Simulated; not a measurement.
# TmCl12, r2SCAN: a self-consistent calculation at fixed positions

Program: an electronic-structure code (development build), plane waves with its own PAW datasets. The cell is a known structure type with other elements put in, then strained and with its atoms displaced. It was generated, and needn't be a real material.

## Input

Lengths are in Å, energies in eV and positions fractional. Keys for the starting density, mixing and convergence are left out.

```yaml
crystal:
  lattice:
    - [-0.113465, 0.057804, 6.11468]
    - [4.85129, -4.827992, 2.911454]
    - [5.345093, 5.20833, -3.104752]
  atoms:
    - { symbol: Tm, position: [0.110946, 0.93161, 0.067058] }
    - { symbol: Cl, position: [0.453624, 0.99908, 0.505248] }
    - { symbol: Cl, position: [0.505676, 0.501796, 0.063361] }
    - { symbol: Cl, position: [0.93239, 0.001277, 0.485676] }
    - { symbol: Cl, position: [0.004456, 0.530927, 0.036587] }
    - { symbol: Cl, position: [0.516724, 0.7804, 0.820559] }
    - { symbol: Cl, position: [0.272256, 0.258021, 0.771468] }
    - { symbol: Cl, position: [0.596048, 0.17422, 0.29867] }
    - { symbol: Cl, position: [0.675554, 0.840245, 0.243704] }
    - { symbol: Cl, position: [0.927187, 0.394607, 0.342836] }
    - { symbol: Cl, position: [0.404566, 0.660992, 0.352573] }
    - { symbol: Cl, position: [0.927011, 0.648193, 0.64107] }
    - { symbol: Cl, position: [0.657185, 0.359476, 0.651879] }
kpoints:
  mp_grid: { grid: [4, 3, 3], shift: [0.5, 0.0, 0.5] }
magnetization:
  spin_polarized: false
scf:
  occupations: { method: fermi_dirac }
  lower_state_search: standard
hamiltonian:
  pseudopotentials: { kind: paw }
  xc: r2scan
basis:
  ecutwfc: 500
```

## Result

- Free energy: -25920.9261 eV per cell, -1993.9174 eV per atom (its zero depends on the PAW datasets)
- Energy extrapolated to zero smearing: -25920.4818 eV per cell
- Valence electrons: 107
- k-points at the start of the run: 18
- Spin: not polarised

Electrons near each atom are the smooth valence density's integral over a sphere (radii in Å: Tm 1.40, Cl 1.28). The spheres may overlap, only waves up to 11 Å⁻¹ are summed, and the values aren't ionic charges.

| Atom | Electrons |
|---|---|
| Tm 1 | 20.53 |
| Cl 2 | 6.01 |
| Cl 3 | 5.98 |
| Cl 4 | 6.16 |
| Cl 5 | 6.00 |
| Cl 6 | 5.99 |
| Cl 7 | 5.93 |
| Cl 8 | 6.17 |
| Cl 9 | 6.15 |
| Cl 10 | 5.98 |
| Cl 11 | 6.06 |
| Cl 12 | 5.96 |
| Cl 13 | 5.97 |

Long-wave Fourier components of the smooth valence density, as its integral over the cell times exp(-iG·r), in electrons:

| h k l | d, Å | Re | Im |
|---|---|---|---|
| 0 0 1 | 7.442 | 5.54 | -13.1 |
| 0 1 0 | 6.900 | 9.85 | 11.2 |
| 1 0 -1 | 5.329 | 9.83 | -13.0 |
| 1 0 0 | 5.274 | 3.52 | -2.35 |
| 1 1 -1 | 5.175 | 13.1 | 7.35 |
| 1 1 0 | 5.151 | 9.75 | -7.18 |
| 0 1 1 | 5.085 | 8.09 | 2.25 |
| 0 1 -1 | 5.036 | -2.36 | 18.6 |
| 1 0 -2 | 3.764 | 20.0 | 4.09 |
| 0 0 2 | 3.721 | 6.81 | -11.0 |
| 1 0 1 | 3.706 | 11.2 | -18.5 |
| 1 1 -2 | 3.699 | 13.6 | 10.4 |
| 1 1 1 | 3.672 | 12.3 | -15.3 |
| 1 -1 -1 | 3.649 | 9.16 | -14.2 |

This state isn't known to be the ground state.
